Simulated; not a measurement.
# Si2ErPd2, PBE: a self-consistent calculation at fixed positions

Program: an electronic-structure code (development build), plane waves with its own PAW datasets. The cell is strained, with displaced atoms. It was generated, and needn't be a real material.

## Input

Lengths are in Å, energies in eV and positions fractional. Keys for the starting density, mixing and convergence are left out.

```yaml
crystal:
  lattice:
    - [0.039548, 4.057425, -0.000674]
    - [4.094131, 0.039548, -0.019448]
    - [2.090374, 2.049302, -5.082645]
  atoms:
    - { symbol: Si, position: [0.36751, 0.394175, 0.261162] }
    - { symbol: Si, position: [0.623697, 0.629148, 0.745714] }
    - { symbol: Er, position: [0.046391, 0.98584, 0.968568] }
    - { symbol: Pd, position: [0.753659, 0.265251, 0.46712] }
    - { symbol: Pd, position: [0.29514, 0.690063, 0.457437] }
kpoints:
  mp_grid: { grid: [5, 5, 4], shift: [0.5, 0.0, 0.5] }
magnetization:
  spin_polarized: false
scf:
  occupations: { method: fermi_dirac }
  lower_state_search: "off"
hamiltonian:
  pseudopotentials: { kind: paw }
  xc: pbe
basis:
  ecutwfc: 420
```

## Result

- Free energy: -27305.2873 eV per cell, -5461.0575 eV per atom (its zero depends on the PAW datasets)
- Energy extrapolated to zero smearing: -27304.9901 eV per cell
- Valence electrons: 66
- k-points at the start of the run: 50
- Spin: not polarised

Electrons near each atom are the smooth valence density's integral over a sphere (radii in Å: Si 1.40, Er 1.40, Pd 1.40). The spheres may overlap, only waves up to 11 Å⁻¹ are summed, and the values aren't ionic charges.

| Atom | Electrons |
|---|---|
| Si 1 | 4.88 |
| Si 2 | 3.54 |
| Er 3 | 19.99 |
| Pd 4 | 17.77 |
| Pd 5 | 17.93 |

Long-wave Fourier components of the smooth valence density, as the integral over the cell of the density times exp(-iG·r), in electrons:

| h k l | d, Å | Re | Im |
|---|---|---|---|
| 0 0 1 | 5.072 | -11.8 | -3.55 |
| 0 1 1 | 3.808 | 20.3 | 7.62 |
| 0 1 0 | 3.784 | 7.48 | 0.79 |
| 1 0 1 | 3.767 | 16.7 | -1.36 |
| 1 0 0 | 3.767 | 9.83 | -4.30 |
| 1 1 1 | 2.910 | -5.75 | -5.30 |
| 1 -1 0 | 2.854 | -5.10 | 1.09 |
| 0 1 2 | 2.619 | 7.78 | 2.46 |
| 1 0 2 | 2.598 | 12.7 | 0.87 |
| 1 0 -1 | 2.597 | 15.6 | -7.36 |
| 0 1 -1 | 2.595 | 18.1 | -1.90 |
| 0 0 2 | 2.536 | 28.3 | 14.2 |
| 1 1 2 | 2.531 | 30.0 | 11.3 |
| 1 1 0 | 2.517 | 32.2 | -2.76 |

This state isn't known to be the ground state. Spin polarisation was switched off, and a magnetic state may lie much lower.
